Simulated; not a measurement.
# Mn2S2C, RPBE: a self-consistent calculation at fixed positions

Program: an electronic-structure code (development build), plane waves with its own PAW datasets. The cell is a known structure type with other elements put in, at an estimated volume. It was generated, and needn't be a real material.

## Input

Lengths are in Å, energies in eV and positions fractional. Keys for the starting density, mixing and convergence are left out.

```yaml
crystal:
  lattice:
    - [3.21024855, 0.0, 0.0]
    - [-1.60512377, 2.78015919, 0.0]
    - [0.0, 0.0, 8.39339039]
  atoms:
    - { symbol: Mn, position: [0.3333, 0.6667, 0.141] }
    - { symbol: Mn, position: [0.6667, 0.3333, 0.859] }
    - { symbol: S, position: [0.3333, 0.6667, 0.667] }
    - { symbol: S, position: [0.6667, 0.3333, 0.333] }
    - { symbol: C, position: [0.0, 0.0, 0.0] }
kpoints:
  mp_grid: { grid: [6, 6, 2], shift: [0.0, 0.0, 0.0] }
magnetization:
  spin_polarized: false
scf:
  occupations: { method: gaussian, width: 0.0323 }
  lower_state_search: "off"
hamiltonian:
  pseudopotentials: { kind: paw }
  xc: rpbe
basis:
  ecutwfc: 420
```

## Result

- Free energy: -9868.8117 eV per cell, -1973.7623 eV per atom (its zero depends on the PAW datasets)
- Energy extrapolated to zero smearing: -9868.8094 eV per cell
- Valence electrons: 46
- k-points at the start of the run: 26
- Spin: not polarised

Electrons near each atom are the smooth valence density's integral over a sphere (radii in Å: Mn 1.40, S 1.32, C 1.06). The spheres may overlap, only waves up to 11 Å⁻¹ are summed, and the values aren't ionic charges.

| Atom | Electrons |
|---|---|
| Mn 1 | 14.56 |
| Mn 2 | 14.56 |
| S 3 | 5.16 |
| S 4 | 5.16 |
| C 5 | 3.59 |

Long-wave Fourier components of the smooth valence density, as its integral over the cell times exp(-iG·r), in electrons:

| h k l | d, Å | Re | Im |
|---|---|---|---|
| 0 0 1 | 8.393 | 16.3 | 0.00 |
| 0 0 2 | 4.197 | -5.79 | 0.00 |
| 0 0 3 | 2.798 | -10.9 | 0.00 |
| 0 1 0 | 2.780 | -10.0 | 0.00 |
| 1 0 0 | 2.780 | -10.0 | 0.00 |
| 1 -1 0 | 2.780 | -10.0 | 0.00 |
| 0 1 1 | 2.639 | 6.71 | 0.00 |
| 0 1 -1 | 2.639 | -12.8 | 0.00 |
| 1 0 1 | 2.639 | -12.8 | 0.00 |
| 1 0 -1 | 2.639 | 6.71 | 0.00 |
| 1 -1 1 | 2.639 | 6.70 | 0.00 |
| 1 -1 -1 | 2.639 | -12.8 | 0.00 |
| 0 1 2 | 2.318 | 20.5 | 0.00 |
| 0 1 -2 | 2.318 | -12.6 | 0.00 |

This state isn't known to be the ground state.
